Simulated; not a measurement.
# DyV2O8K3, r2SCAN: a self-consistent calculation at fixed positions

Program: an electronic-structure code (development build), plane waves with its own PAW datasets. The cell is strained, with displaced atoms. It was generated, and needn't be a real material.

## Input

Lengths are in Å, energies in eV and positions fractional. Keys for the starting density, mixing and convergence are left out.

```yaml
crystal:
  lattice:
    - [5.99527753, 0.00407584, -0.00556449]
    - [-2.99410898, 5.21818496, -0.01988778]
    - [-0.0071703, -0.03373131, 7.74562408]
  atoms:
    - { symbol: Dy, position: [0.98792797, 0.98302292, 0.50329389] }
    - { symbol: V, position: [0.668711, 0.33659622, 0.75387557] }
    - { symbol: V, position: [0.33411613, 0.65997971, 0.26502527] }
    - { symbol: O, position: [0.67825488, 0.33498661, 0.96215719] }
    - { symbol: O, position: [0.35208496, 0.67869896, 0.04407273] }
    - { symbol: O, position: [0.35746533, 0.18010893, 0.67786637] }
    - { symbol: O, position: [0.81856757, 0.16862069, 0.66444378] }
    - { symbol: O, position: [0.81903911, 0.64091693, 0.67232429] }
    - { symbol: O, position: [0.16892207, 0.32852272, 0.33729327] }
    - { symbol: O, position: [0.16997961, 0.825484, 0.3237148] }
    - { symbol: O, position: [0.65147662, 0.8125354, 0.33407746] }
    - { symbol: K, position: [0.67515013, 0.32970098, 0.28819463] }
    - { symbol: K, position: [0.34918422, 0.68536057, 0.69902368] }
    - { symbol: K, position: [0.99901094, 0.00951297, 0.9913475] }
kpoints:
  mp_grid: { grid: [4, 4, 3], shift: [0.0, 0.0, 0.5] }
magnetization:
  spin_polarized: false
scf:
  occupations: { method: fermi_dirac }
  lower_state_search: standard
hamiltonian:
  pseudopotentials: { kind: paw }
  xc: r2scan
basis:
  ecutwfc: 500
```

## Result

- Free energy: -25640.6644 eV per cell, -1831.4760 eV per atom (its zero depends on the PAW datasets)
- Energy extrapolated to zero smearing: -25640.5339 eV per cell
- Valence electrons: 121
- k-points at the start of the run: 26
- Spin: not polarised

Electrons near each atom are the smooth valence density's integral over a sphere (radii in Å: Dy 1.40, V 1.40, O 0.95, K 1.40). The spheres may overlap, only waves up to 11 Å⁻¹ are summed, and the values aren't ionic charges.

| Atom | Electrons |
|---|---|
| Dy 1 | 17.95 |
| V 2 | 14.93 |
| V 3 | 14.20 |
| O 4 | 5.77 |
| O 5 | 5.64 |
| O 6 | 5.74 |
| O 7 | 5.72 |
| O 8 | 5.77 |
| O 9 | 5.69 |
| O 10 | 5.72 |
| O 11 | 5.76 |
| K 12 | 7.84 |
| K 13 | 7.84 |
| K 14 | 7.78 |

Long-wave Fourier components of the smooth valence density, as its integral over the cell times exp(-iG·r), in electrons:

| h k l | d, Å | Re | Im |
|---|---|---|---|
| 0 0 1 | 7.745 | -21.0 | 0.64 |
| 0 1 0 | 5.220 | 4.32 | 1.26 |
| 1 0 0 | 5.202 | 3.12 | 3.07 |
| 1 -1 0 | 5.196 | 4.46 | -0.03 |
| 0 1 -1 | 4.346 | -30.7 | -3.88 |
| 1 0 -1 | 4.330 | 4.47 | 0.69 |
| 1 -1 1 | 4.320 | 3.91 | -0.99 |
| 0 1 1 | 4.311 | 3.98 | -1.97 |
| 1 -1 -1 | 4.309 | -31.9 | -0.82 |
| 1 0 1 | 4.307 | -31.7 | -0.46 |
| 0 0 2 | 3.873 | -15.9 | 1.40 |
| 0 1 -2 | 3.123 | 24.0 | 2.08 |
| 1 0 -2 | 3.115 | 24.9 | 0.20 |
| 1 -1 2 | 3.109 | 24.8 | 2.64 |

This state isn't known to be the ground state.
